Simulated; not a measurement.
# Mg8La2Ni2, PBE: a self-consistent calculation at fixed positions

Program: an electronic-structure code (development build), plane waves with its own PAW datasets. The cell is a known structure type with other elements put in, at an estimated volume. It was generated, and needn't be a real material.

## Input

Lengths are in Å, energies in eV and positions fractional. Keys for the starting density, mixing and convergence are left out.

```yaml
crystal:
  lattice:
    - [4.219962, 0.0, 0.0]
    - [2.109981, -8.076713, 0.0]
    - [0.0, 0.0, -6.767017]
  atoms:
    - { symbol: Mg, position: [0.314, 0.372, 0.946] }
    - { symbol: Mg, position: [0.686, 0.628, 0.446] }
    - { symbol: Mg, position: [0.686, 0.628, 0.054] }
    - { symbol: Mg, position: [0.314, 0.372, 0.554] }
    - { symbol: La, position: [0.121, 0.758, 0.75] }
    - { symbol: La, position: [0.879, 0.242, 0.25] }
    - { symbol: Mg, position: [0.5, 0.0, 0.0] }
    - { symbol: Mg, position: [0.5, 0.0, 0.5] }
    - { symbol: Mg, position: [0.943, 0.114, 0.75] }
    - { symbol: Mg, position: [0.057, 0.886, 0.25] }
    - { symbol: Ni, position: [0.772, 0.456, 0.75] }
    - { symbol: Ni, position: [0.228, 0.544, 0.25] }
kpoints:
  mp_grid: { grid: [5, 3, 3], shift: [0.5, 0.0, 0.0] }
magnetization:
  spin_polarized: false
scf:
  occupations: { method: fermi_dirac }
  lower_state_search: "off"
hamiltonian:
  pseudopotentials: { kind: paw }
  xc: pbe
basis:
  ecutwfc: 420
```

## Result

- Free energy: -39569.3696 eV per cell, -3297.4475 eV per atom (its zero depends on the PAW datasets)
- Energy extrapolated to zero smearing: -39569.2245 eV per cell
- Valence electrons: 138
- k-points at the start of the run: 16
- Spin: not polarised

Electrons near each atom are the smooth valence density's integral over a sphere (radii in Å: Mg 1.40, La 1.40, Ni 1.38). The spheres may overlap, only waves up to 11 Å⁻¹ are summed, and the values aren't ionic charges.

| Atom | Electrons |
|---|---|
| Mg 1 | 9.28 |
| Mg 2 | 9.28 |
| Mg 3 | 9.28 |
| Mg 4 | 9.28 |
| La 5 | 8.34 |
| La 6 | 8.34 |
| Mg 7 | 9.08 |
| Mg 8 | 9.08 |
| Mg 9 | 9.10 |
| Mg 10 | 9.10 |
| Ni 11 | 17.67 |
| Ni 12 | 17.67 |

Long-wave Fourier components of the smooth valence density, as its integral over the cell times exp(-iG·r), in electrons:

| h k l | d, Å | Re | Im |
|---|---|---|---|
| 0 1 0 | 8.077 | -25.4 | 0.00 |
| 0 1 1 | 5.187 | 13.4 | 0.00 |
| 0 1 -1 | 5.187 | -13.4 | 0.00 |
| 1 0 0 | 4.083 | -0.55 | 0.00 |
| 1 1 0 | 4.083 | -0.55 | 0.00 |
| 0 2 0 | 4.038 | 31.3 | 0.00 |
| 1 0 1 | 3.496 | -18.0 | 0.00 |
| 1 0 -1 | 3.496 | 18.0 | 0.00 |
| 1 1 1 | 3.496 | 18.0 | 0.00 |
| 1 1 -1 | 3.496 | -18.0 | 0.00 |
| 0 2 1 | 3.468 | -11.4 | 0.00 |
| 0 2 -1 | 3.468 | 11.4 | 0.00 |
| 0 0 2 | 3.384 | -15.1 | 0.00 |
| 1 2 0 | 3.321 | 2.44 | 0.00 |

This state isn't known to be the ground state.
